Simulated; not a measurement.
# In4Fe4O11, LDA: a self-consistent calculation at fixed positions

Program: an electronic-structure code (development build), plane waves with its own PAW datasets. The cell is a crystal's, with a point defect. It was generated, and needn't be a real material.

## Input

Lengths are in Å, energies in eV and positions fractional. Keys for the starting density, mixing and convergence are left out.

```yaml
crystal:
  lattice:
    - [5.034868, 2.836777, -0.010548]
    - [-1.641342, 2.772782, -0.014141]
    - [0.006574, -0.055958, 12.685785]
  atoms:
    - { symbol: In, position: [0.007312, 0.04639, 0.983186] }
    - { symbol: In, position: [0.486324, 0.481785, 0.99695] }
    - { symbol: In, position: [0.995609, 0.018125, 0.50263] }
    - { symbol: In, position: [0.522223, 0.484881, 0.505129] }
    - { symbol: Fe, position: [0.319526, 0.967221, 0.251549] }
    - { symbol: Fe, position: [0.829922, 0.487214, 0.246406] }
    - { symbol: Fe, position: [0.161539, 0.448538, 0.747952] }
    - { symbol: Fe, position: [0.654283, 0.011634, 0.734752] }
    - { symbol: O, position: [0.328656, 0.966445, 0.076909] }
    - { symbol: O, position: [0.813592, 0.520827, 0.07813] }
    - { symbol: O, position: [0.671354, 0.008736, 0.581902] }
    - { symbol: O, position: [0.361667, 0.9595, 0.421682] }
    - { symbol: O, position: [0.812539, 0.578022, 0.418082] }
    - { symbol: O, position: [0.184559, 0.504398, 0.909477] }
    - { symbol: O, position: [0.693797, 0.070869, 0.905413] }
    - { symbol: O, position: [0.986105, 0.948718, 0.257935] }
    - { symbol: O, position: [0.465644, 0.526772, 0.243374] }
    - { symbol: O, position: [0.014544, 0.98438, 0.729824] }
    - { symbol: O, position: [0.500214, 0.501585, 0.741675] }
kpoints:
  mp_grid: { grid: [3, 6, 2], shift: [0.5, 0.0, 0.0] }
magnetization:
  spin_polarized: false
scf:
  occupations: { method: fermi_dirac }
  lower_state_search: "off"
hamiltonian:
  pseudopotentials: { kind: paw }
  xc: lda
basis:
  ecutwfc: 420
```

## Result

- Free energy: -45607.2629 eV per cell, -2400.3823 eV per atom (its zero depends on the PAW datasets)
- Energy extrapolated to zero smearing: -45606.9640 eV per cell
- Valence electrons: 182
- k-points at the start of the run: 20
- Spin: not polarised

Electrons near each atom are the smooth valence density's integral over a sphere (radii in Å: In 1.40, Fe 1.40, O 0.95). The spheres may overlap, only waves up to 11 Å⁻¹ are summed, and the values aren't ionic charges.

| Atom | Electrons |
|---|---|
| In 1 | 11.77 |
| In 2 | 11.82 |
| In 3 | 11.58 |
| In 4 | 11.94 |
| Fe 5 | 16.51 |
| Fe 6 | 16.14 |
| Fe 7 | 16.39 |
| Fe 8 | 16.32 |
| O 9 | 5.63 |
| O 10 | 5.57 |
| O 11 | 5.74 |
| O 12 | 5.58 |
| O 13 | 5.66 |
| O 14 | 5.70 |
| O 15 | 5.60 |
| O 16 | 5.66 |
| O 17 | 5.66 |
| O 18 | 5.64 |
| O 19 | 5.64 |

Long-wave Fourier components of the smooth valence density, as its integral over the cell times exp(-iG·r), in electrons:

| h k l | d, Å | Re | Im |
|---|---|---|---|
| 0 0 1 | 12.685 | 2.23 | 0.21 |
| 0 0 2 | 6.343 | -16.0 | 2.00 |
| 1 0 0 | 5.778 | -3.80 | 4.59 |
| 1 0 -1 | 5.265 | 5.34 | -7.26 |
| 1 0 1 | 5.251 | 1.13 | -9.39 |
| 1 0 -2 | 4.279 | -8.16 | 0.41 |
| 1 0 2 | 4.263 | 2.98 | 9.40 |
| 0 0 3 | 4.229 | 4.70 | 0.32 |
| 1 0 -3 | 3.418 | 3.23 | -4.03 |
| 1 0 3 | 3.406 | -3.49 | 1.30 |
| 0 1 0 | 3.221 | 4.36 | -2.43 |
| 0 0 4 | 3.171 | 77.7 | 13.2 |
| 0 1 -1 | 3.129 | -18.7 | -7.72 |
| 0 1 1 | 3.116 | 4.35 | -0.89 |

This state isn't known to be the ground state.
